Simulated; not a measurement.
# EuBi2Mg2, r2SCAN +U with spin-orbit coupling: a self-consistent calculation at fixed positions

Program: an electronic-structure code (development build), plane waves with its own PAW datasets. The cell matches entry 4326719 of the Crystallography Open Database, at 0.985 times its volume per atom.

## Input

Lengths are in Å, energies in eV and positions fractional. Keys for the starting density, mixing and convergence are left out.

```yaml
crystal:
  lattice:
    - [4.746816, 0.0, 0.0]
    - [-2.373408, 4.110866, 0.0]
    - [0.0, 0.0, 7.795796]
  atoms:
    - { symbol: Eu, position: [0.0, 0.0, 0.0] }
    - { symbol: Bi, position: [0.6667, 0.3333, 0.24992] }
    - { symbol: Bi, position: [0.3333, 0.6667, 0.75008] }
    - { symbol: Mg, position: [0.6667, 0.3333, 0.6276] }
    - { symbol: Mg, position: [0.3333, 0.6667, 0.3724] }
kpoints:
  mp_grid: { grid: [5, 5, 3], shift: [0.0, 0.0, 0.0] }
magnetization:
  noncollinear: true
  spin_orbit: true
scf:
  occupations: { method: fermi_dirac }
hamiltonian:
  pseudopotentials: { kind: paw_fr }
  xc: r2scan
  hubbard:
    projectors: all-electron-ortho-atomic
    sites: [{ species: Eu, l: f, u: 4.57, j: 0.37 }]
basis:
  ecutwfc: 500
```

## Result

- Free energy: -37365.2210 eV per cell, -7473.0442 eV per atom (its zero depends on the PAW datasets)
- Energy extrapolated to zero smearing: -37365.1485 eV per cell
- Valence electrons: 67
- k-points at the start of the run: 38 (the crystal's symmetry wasn't imposed)
- Spin: spinor wavefunctions, with every site's spin moment under 0.01 μB

Electrons near each atom are the smooth valence density's integral over a sphere (radii in Å: Eu 1.40, Bi 1.40, Mg 1.40). The spheres may overlap, only waves up to 11 Å⁻¹ are summed, and the values aren't ionic charges.

| Atom | Electrons |
|---|---|
| Eu 1 | 14.63 |
| Bi 2 | 13.12 |
| Bi 3 | 13.12 |
| Mg 4 | 8.84 |
| Mg 5 | 8.84 |

Eigenvalues of the Hubbard occupation matrices (spin and orbital together):

- Eu 1 4f: 0.00 0.00 0.00 0.00 0.00 0.00 0.27 0.27 1.00 1.00 1.00 1.00 1.00 1.00

Long-wave Fourier components of the smooth valence density, as its integral over the cell times exp(-iG·r), in electrons:

| h k l | d, Å | Re | Im |
|---|---|---|---|
| 0 0 1 | 7.796 | 2.34 | 0.00 |
| 0 1 0 | 4.111 | -6.46 | 0.00 |
| 1 0 0 | 4.111 | -6.46 | 0.00 |
| 1 -1 0 | 4.111 | -6.48 | 0.00 |
| 0 0 2 | 3.898 | -9.18 | 0.00 |
| 0 1 1 | 3.636 | 9.27 | 0.00 |
| 0 1 -1 | 3.636 | 23.5 | 0.00 |
| 1 0 1 | 3.636 | 23.5 | 0.00 |
| 1 0 -1 | 3.636 | 9.27 | 0.00 |
| 1 -1 1 | 3.636 | 9.28 | 0.00 |
| 1 -1 -1 | 3.636 | 23.5 | 0.00 |
| 0 1 2 | 2.829 | 4.86 | 0.00 |
| 0 1 -2 | 2.829 | 28.6 | 0.00 |
| 1 0 2 | 2.829 | 28.6 | 0.00 |

A later search on this cell and these settings reached a state 1537 meV per atom lower, so the state above isn't the ground state.
